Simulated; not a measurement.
# La2I2O2Ag2, r2SCAN: a self-consistent calculation at fixed positions

Program: an electronic-structure code (development build), plane waves with its own PAW datasets. The cell is disordered. It was generated, and needn't be a real material.

## Input

Lengths are in Å, energies in eV and positions fractional. Keys for the starting density, mixing and convergence are left out.

```yaml
crystal:
  lattice:
    - [5.673208, 0.870877, 0.563954]
    - [0.35858, 5.817031, 0.113422]
    - [0.295955, 0.328142, 5.958371]
  atoms:
    - { symbol: La, position: [0.634749, 0.8999, 0.488557] }
    - { symbol: La, position: [0.192733, 0.246805, 0.899166] }
    - { symbol: I, position: [0.699394, 0.372655, 0.686386] }
    - { symbol: I, position: [0.096962, 0.126468, 0.421776] }
    - { symbol: O, position: [0.171324, 0.682273, 0.65698] }
    - { symbol: O, position: [0.151041, 0.718403, 0.338452] }
    - { symbol: Ag, position: [0.398724, 0.697165, 0.982271] }
    - { symbol: Ag, position: [0.873607, 0.767562, 0.977619] }
kpoints:
  mp_grid: { grid: [3, 3, 3], shift: [0.5, 0.0, 0.5] }
magnetization:
  spin_polarized: false
scf:
  occupations: { method: fermi_dirac }
  lower_state_search: "off"
hamiltonian:
  pseudopotentials: { kind: paw }
  xc: r2scan
basis:
  ecutwfc: 500
```

## Result

- Free energy: -43927.8196 eV per cell, -5490.9775 eV per atom (its zero depends on the PAW datasets)
- Energy extrapolated to zero smearing: -43927.7610 eV per cell
- Valence electrons: 106
- k-points at the start of the run: 14
- Spin: not polarised

Electrons near each atom are the smooth valence density's integral over a sphere (radii in Å: La 1.40, I 1.40, O 0.95, Ag 1.40). The spheres may overlap, only waves up to 11 Å⁻¹ are summed, and the values aren't ionic charges.

| Atom | Electrons |
|---|---|
| La 1 | 8.13 |
| La 2 | 8.18 |
| I 3 | 15.29 |
| I 4 | 15.29 |
| O 5 | 5.43 |
| O 6 | 5.42 |
| Ag 7 | 18.07 |
| Ag 8 | 18.03 |

Long-wave Fourier components of the smooth valence density, as its integral over the cell times exp(-iG·r), in electrons:

| h k l | d, Å | Re | Im |
|---|---|---|---|
| 0 0 1 | 5.897 | 7.49 | 14.9 |
| 0 1 0 | 5.689 | -0.49 | 19.5 |
| 1 0 0 | 5.578 | 9.04 | -3.63 |
| 1 1 0 | 4.465 | 11.2 | -8.26 |
| 1 0 1 | 4.373 | -17.8 | -8.72 |
| 0 1 1 | 4.192 | -5.95 | 13.2 |
| 0 1 -1 | 4.003 | -14.8 | 40.2 |
| 1 1 1 | 3.847 | -5.83 | 14.6 |
| 1 0 -1 | 3.793 | 4.10 | 6.96 |
| 1 -1 0 | 3.630 | 7.97 | 1.36 |
| 1 1 -1 | 3.328 | -4.72 | 2.06 |
| 1 -1 1 | 3.182 | 14.9 | -1.97 |
| 1 -1 -1 | 3.008 | 0.05 | 10.5 |
| 0 0 2 | 2.948 | 23.8 | 11.5 |

This state isn't known to be the ground state.
